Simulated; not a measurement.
# Si2Ca2, PBE0: a self-consistent calculation at fixed positions

Program: an electronic-structure code (development build), plane waves with its own PAW datasets. The cell is strained, with displaced atoms. It was generated, and needn't be a real material.

## Input

Lengths are in Å, energies in eV and positions fractional. Keys for the starting density, mixing and convergence are left out.

```yaml
crystal:
  lattice:
    - [-4.011878, 0.016721, -0.01006]
    - [0.019629, -4.692461, 0.003648]
    - [0.004073, 2.34194, 5.471615]
  atoms:
    - { symbol: Si, position: [0.766128, 0.065195, 0.141795] }
    - { symbol: Si, position: [0.254539, 0.922312, 0.869901] }
    - { symbol: Ca, position: [0.741948, 0.364498, 0.726165] }
    - { symbol: Ca, position: [0.238168, 0.645539, 0.284088] }
kpoints:
  mp_grid: { grid: [3, 3, 2], shift: [0, 0, 0] }
magnetization:
  spin_polarized: false
scf:
  occupations: { method: gaussian, width: 0.1938 }
hamiltonian:
  pseudopotentials: { kind: paw }
  xc: pbe0
basis:
  ecutwfc: 420
```

## Result

The hybrid ran on the mesh above. Its free energy and density were then corrected to a 5×4×4 mesh, by adding the change that a PBE run showed between the two meshes.

- Free energy: -4910.6577 eV per cell, -1227.6644 eV per atom (its zero depends on the PAW datasets)
- Valence electrons: 28
- k-points at the start of the run: 10
- Spin: not polarised

Electrons near each atom are the smooth valence density's integral over a sphere (radii in Å: Si 1.40, Ca 1.40). The spheres may overlap, only waves up to 11 Å⁻¹ are summed, and the values aren't ionic charges.

| Atom | Electrons |
|---|---|
| Si 1 | 3.25 |
| Si 2 | 3.25 |
| Ca 3 | 8.38 |
| Ca 4 | 8.38 |

Long-wave Fourier components of the smooth valence density, as its integral over the cell times exp(-iG·r), in electrons:

| h k l | d, Å | Re | Im |
|---|---|---|---|
| 0 0 1 | 5.473 | 0.85 | -0.05 |
| 0 1 0 | 4.315 | -5.16 | 0.45 |
| 0 1 -1 | 4.310 | -5.24 | 0.31 |
| 1 0 0 | 4.012 | 0.32 | 0.00 |
| 1 0 -1 | 3.244 | 9.37 | 1.17 |
| 1 0 1 | 3.228 | -9.35 | -0.59 |
| 1 -1 0 | 2.952 | -9.42 | -0.70 |
| 1 -1 1 | 2.945 | 9.19 | 0.37 |
| 1 1 -1 | 2.928 | -9.17 | -0.54 |
| 1 1 0 | 2.924 | 9.33 | 0.23 |
| 0 1 1 | 2.883 | 9.89 | -0.59 |
| 0 1 -2 | 2.878 | 9.91 | 0.38 |
| 0 0 2 | 2.737 | -10.0 | 0.65 |
| 1 -1 -1 | 2.351 | -4.69 | -0.48 |

This state isn't known to be the ground state.
